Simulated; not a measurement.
# Cd2Rb4Se4O12, PBE: a self-consistent calculation at fixed positions

Program: an electronic-structure code (development build), plane waves with its own PAW datasets. The cell is strained, with displaced atoms. It was generated, and needn't be a real material.

## Input

Lengths are in Å, energies in eV and positions fractional. Keys for the starting density, mixing and convergence are left out.

```yaml
crystal:
  lattice:
    - [8.251467, 4.616351, -0.112125]
    - [-2.953059, 4.967213, 0.023787]
    - [-2.929254, 1.700798, 6.951424]
  atoms:
    - { symbol: Cd, position: [0.998179, 0.996386, 0.002763] }
    - { symbol: Cd, position: [0.500071, 0.504565, 5.2e-05] }
    - { symbol: Rb, position: [0.406583, 0.795881, 0.405411] }
    - { symbol: Rb, position: [0.897692, 0.288308, 0.408855] }
    - { symbol: Rb, position: [0.092501, 0.71157, 0.582608] }
    - { symbol: Rb, position: [0.596421, 0.209729, 0.584648] }
    - { symbol: Se, position: [0.314807, 0.06018, 0.880953] }
    - { symbol: Se, position: [0.81285, 0.559915, 0.880942] }
    - { symbol: Se, position: [0.185228, 0.439305, 0.121972] }
    - { symbol: Se, position: [0.691738, 0.944185, 0.121759] }
    - { symbol: O, position: [0.369579, 0.879291, 0.76678] }
    - { symbol: O, position: [0.868341, 0.385372, 0.777346] }
    - { symbol: O, position: [0.372489, 0.342137, 0.774512] }
    - { symbol: O, position: [0.873124, 0.836202, 0.779147] }
    - { symbol: O, position: [0.140634, 0.107386, 0.773561] }
    - { symbol: O, position: [0.643127, 0.612725, 0.774692] }
    - { symbol: O, position: [0.130181, 0.620013, 0.232995] }
    - { symbol: O, position: [0.623928, 0.121733, 0.222504] }
    - { symbol: O, position: [0.362264, 0.383732, 0.23167] }
    - { symbol: O, position: [0.857096, 0.878476, 0.224215] }
    - { symbol: O, position: [0.131284, 0.162498, 0.231713] }
    - { symbol: O, position: [0.623659, 0.647142, 0.225795] }
kpoints:
  mp_grid: { grid: [2, 4, 3], shift: [0.0, 0.5, 0.0] }
magnetization:
  spin_polarized: false
scf:
  occupations: { method: fermi_dirac }
  lower_state_search: "off"
hamiltonian:
  pseudopotentials: { kind: paw }
  xc: pbe
basis:
  ecutwfc: 420
```

## Result

- Free energy: -58260.2548 eV per cell, -2648.1934 eV per atom (its zero depends on the PAW datasets)
- Energy extrapolated to zero smearing: -58260.2548 eV per cell
- Valence electrons: 212
- k-points at the start of the run: 12
- Spin: not polarised

Electrons near each atom are the smooth valence density's integral over a sphere (radii in Å: Cd 1.40, Rb 1.40, Se 1.40, O 0.95). The spheres may overlap, only waves up to 11 Å⁻¹ are summed, and the values aren't ionic charges.

| Atom | Electrons |
|---|---|
| Cd 1 | 18.60 |
| Cd 2 | 18.64 |
| Rb 3 | 7.47 |
| Rb 4 | 7.47 |
| Rb 5 | 7.47 |
| Rb 6 | 7.47 |
| Se 7 | 17.08 |
| Se 8 | 17.66 |
| Se 9 | 17.16 |
| Se 10 | 17.21 |
| O 11 | 5.68 |
| O 12 | 5.78 |
| O 13 | 5.78 |
| O 14 | 5.82 |
| O 15 | 5.81 |
| O 16 | 5.87 |
| O 17 | 5.70 |
| O 18 | 5.72 |
| O 19 | 5.78 |
| O 20 | 5.93 |
| O 21 | 5.82 |
| O 22 | 5.69 |

Long-wave Fourier components of the smooth valence density, as its integral over the cell times exp(-iG·r), in electrons:

| h k l | d, Å | Re | Im |
|---|---|---|---|
| 1 0 0 | 9.170 | -0.27 | 0.87 |
| 0 0 1 | 6.919 | 63.1 | -1.48 |
| 1 0 -1 | 6.308 | 0.56 | 1.13 |
| 0 1 1 | 5.345 | -0.95 | 0.74 |
| 0 1 0 | 5.316 | -0.34 | 0.64 |
| 1 0 1 | 4.974 | 0.04 | 0.98 |
| 1 -1 -1 | 4.870 | -1.73 | 0.12 |
| 1 1 0 | 4.749 | -0.24 | 0.43 |
| 2 0 0 | 4.585 | -0.96 | 1.08 |
| 1 -1 0 | 4.463 | 33.6 | -1.68 |
| 1 1 1 | 4.402 | 33.8 | -0.41 |
| 2 0 -1 | 4.337 | 32.6 | 1.75 |
| 2 -1 -1 | 3.698 | -0.74 | 0.47 |
| 1 -1 -2 | 3.629 | -32.7 | 0.29 |

This state isn't known to be the ground state.
